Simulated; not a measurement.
# P4O10, PBE: a self-consistent calculation at fixed positions

Program: an electronic-structure code (development build), plane waves with its own PAW datasets. The cell matches entry 1544347 of the Crystallography Open Database, at 1.026 times its volume per atom.

## Input

Lengths are in Å, energies in eV and positions fractional. Keys for the starting density, mixing and convergence are left out.

```yaml
crystal:
  lattice:
    - [0.0, 4.091973, 2.654866]
    - [0.0, -4.091973, 2.654866]
    - [8.226303, 0.0, -2.654866]
  atoms:
    - { symbol: P, position: [0.34417, 0.00537, 0.34954] }
    - { symbol: P, position: [0.65583, 0.99463, 0.65046] }
    - { symbol: P, position: [0.74463, 0.90583, 0.15046] }
    - { symbol: P, position: [0.75537, 0.59417, 0.84954] }
    - { symbol: O, position: [0.51308, 0.34308, 0.38796] }
    - { symbol: O, position: [0.95512, 0.12512, 0.61204] }
    - { symbol: O, position: [0.87512, 0.20512, 0.11204] }
    - { symbol: O, position: [0.09308, 0.76308, 0.88796] }
    - { symbol: O, position: [0.45859, 0.81943, 0.22682] }
    - { symbol: O, position: [0.59261, 0.23177, 0.77318] }
    - { symbol: O, position: [0.98177, 0.84261, 0.27318] }
    - { symbol: O, position: [0.56943, 0.70859, 0.72682] }
    - { symbol: O, position: [0.3566, 0.8566, 0.5] }
    - { symbol: O, position: [0.6066, 0.6066, 0.0] }
kpoints:
  mp_grid: { grid: [4, 4, 3], shift: [0.0, 0.0, 0.0] }
magnetization:
  spin_polarized: false
scf:
  occupations: { method: fermi_dirac }
  lower_state_search: "off"
hamiltonian:
  pseudopotentials: { kind: paw }
  xc: pbe
basis:
  ecutwfc: 420
```

## Result

- Free energy: -8699.3104 eV per cell, -621.3793 eV per atom (its zero depends on the PAW datasets)
- Energy extrapolated to zero smearing: -8699.3104 eV per cell
- Valence electrons: 80
- k-points at the start of the run: 17
- Spin: not polarised

Electrons near each atom are the smooth valence density's integral over a sphere (radii in Å: P 1.39, O 0.95). The spheres may overlap, only waves up to 11 Å⁻¹ are summed, and the values aren't ionic charges.

| Atom | Electrons |
|---|---|
| P 1 | 9.38 |
| P 2 | 9.38 |
| P 3 | 9.38 |
| P 4 | 9.38 |
| O 5 | 5.88 |
| O 6 | 5.88 |
| O 7 | 5.88 |
| O 8 | 5.88 |
| O 9 | 6.04 |
| O 10 | 6.04 |
| O 11 | 6.04 |
| O 12 | 6.04 |
| O 13 | 6.02 |
| O 14 | 6.02 |

Long-wave Fourier components of the smooth valence density, as its integral over the cell times exp(-iG·r), in electrons:

| h k l | d, Å | Re | Im |
|---|---|---|---|
| 0 1 0 | 4.300 | 11.4 | 11.0 |
| 0 1 -1 | 4.300 | -11.0 | 11.4 |
| 1 0 0 | 4.300 | -11.0 | 11.4 |
| 1 0 -1 | 4.300 | 11.4 | 11.0 |
| 0 0 2 | 4.113 | -9.03 | 0.00 |
| 1 -1 1 | 3.664 | 3.24 | 0.00 |
| 1 -1 -1 | 3.664 | 3.24 | 0.00 |
| 0 1 1 | 3.458 | -6.46 | 0.59 |
| 0 1 -2 | 3.458 | 0.59 | 6.46 |
| 1 0 1 | 3.458 | 0.59 | 6.46 |
| 1 0 -2 | 3.458 | -6.46 | 0.59 |
| 1 -1 2 | 2.901 | 23.7 | 0.00 |
| 1 -1 -2 | 2.901 | -23.7 | 0.00 |
| 0 1 2 | 2.647 | -9.29 | -9.41 |

This state isn't known to be the ground state.
